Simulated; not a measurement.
# ErAg2Si2, PBE: a self-consistent calculation at fixed positions

Program: an electronic-structure code (development build), plane waves with its own PAW datasets. The cell is a known structure type with other elements put in, then strained and with its atoms displaced. It was generated, and needn't be a real material.

## Input

Lengths are in Å, energies in eV and positions fractional. Keys for the starting density, mixing and convergence are left out.

```yaml
crystal:
  lattice:
    - [-0.019209, 4.184491, -0.020532]
    - [4.141883, -0.019209, -0.025189]
    - [2.093099, 2.108531, -5.287703]
  atoms:
    - { symbol: Er, position: [0.001326, 0.990337, 0.005745] }
    - { symbol: Ag, position: [0.764817, 0.247301, 0.496998] }
    - { symbol: Ag, position: [0.248264, 0.742693, 0.495439] }
    - { symbol: Si, position: [0.374272, 0.370482, 0.247506] }
    - { symbol: Si, position: [0.630684, 0.626116, 0.759405] }
kpoints:
  mp_grid: { grid: [5, 5, 4], shift: [0.0, 0.5, 0.0] }
magnetization:
  spin_polarized: false
scf:
  occupations: { method: fermi_dirac }
  lower_state_search: "off"
hamiltonian:
  pseudopotentials: { kind: paw }
  xc: pbe
basis:
  ecutwfc: 420
```

## Result

- Free energy: -28540.1567 eV per cell, -5708.0313 eV per atom (its zero depends on the PAW datasets)
- Energy extrapolated to zero smearing: -28539.8663 eV per cell
- Valence electrons: 68
- k-points at the start of the run: 51
- Spin: not polarised

Electrons near each atom are the smooth valence density's integral over a sphere (radii in Å: Er 1.40, Ag 1.40, Si 1.40). The spheres may overlap, only waves up to 11 Å⁻¹ are summed, and the values aren't ionic charges.

| Atom | Electrons |
|---|---|
| Er 1 | 19.94 |
| Ag 2 | 18.41 |
| Ag 3 | 18.41 |
| Si 4 | 3.58 |
| Si 5 | 3.50 |

Long-wave Fourier components of the smooth valence density, as its integral over the cell times exp(-iG·r), in electrons:

| h k l | d, Å | Re | Im |
|---|---|---|---|
| 0 0 1 | 5.264 | -13.9 | -1.47 |
| 1 0 1 | 3.902 | 12.2 | -0.61 |
| 1 0 0 | 3.875 | 15.6 | -0.16 |
| 0 1 1 | 3.870 | 14.5 | 0.48 |
| 0 1 0 | 3.838 | 13.6 | 0.97 |
| 1 -1 0 | 2.957 | -8.48 | 0.77 |
| 1 1 1 | 2.930 | -8.45 | -0.17 |
| 1 0 2 | 2.702 | 15.9 | -1.14 |
| 0 1 2 | 2.694 | 13.9 | -0.23 |
| 1 0 -1 | 2.676 | 13.3 | 0.45 |
| 0 1 -1 | 2.662 | 14.5 | 1.33 |
| 0 0 2 | 2.632 | 34.4 | 0.18 |
| 1 -1 -1 | 2.580 | 35.2 | -2.57 |
| 1 1 2 | 2.577 | 35.3 | 0.57 |

This state isn't known to be the ground state.
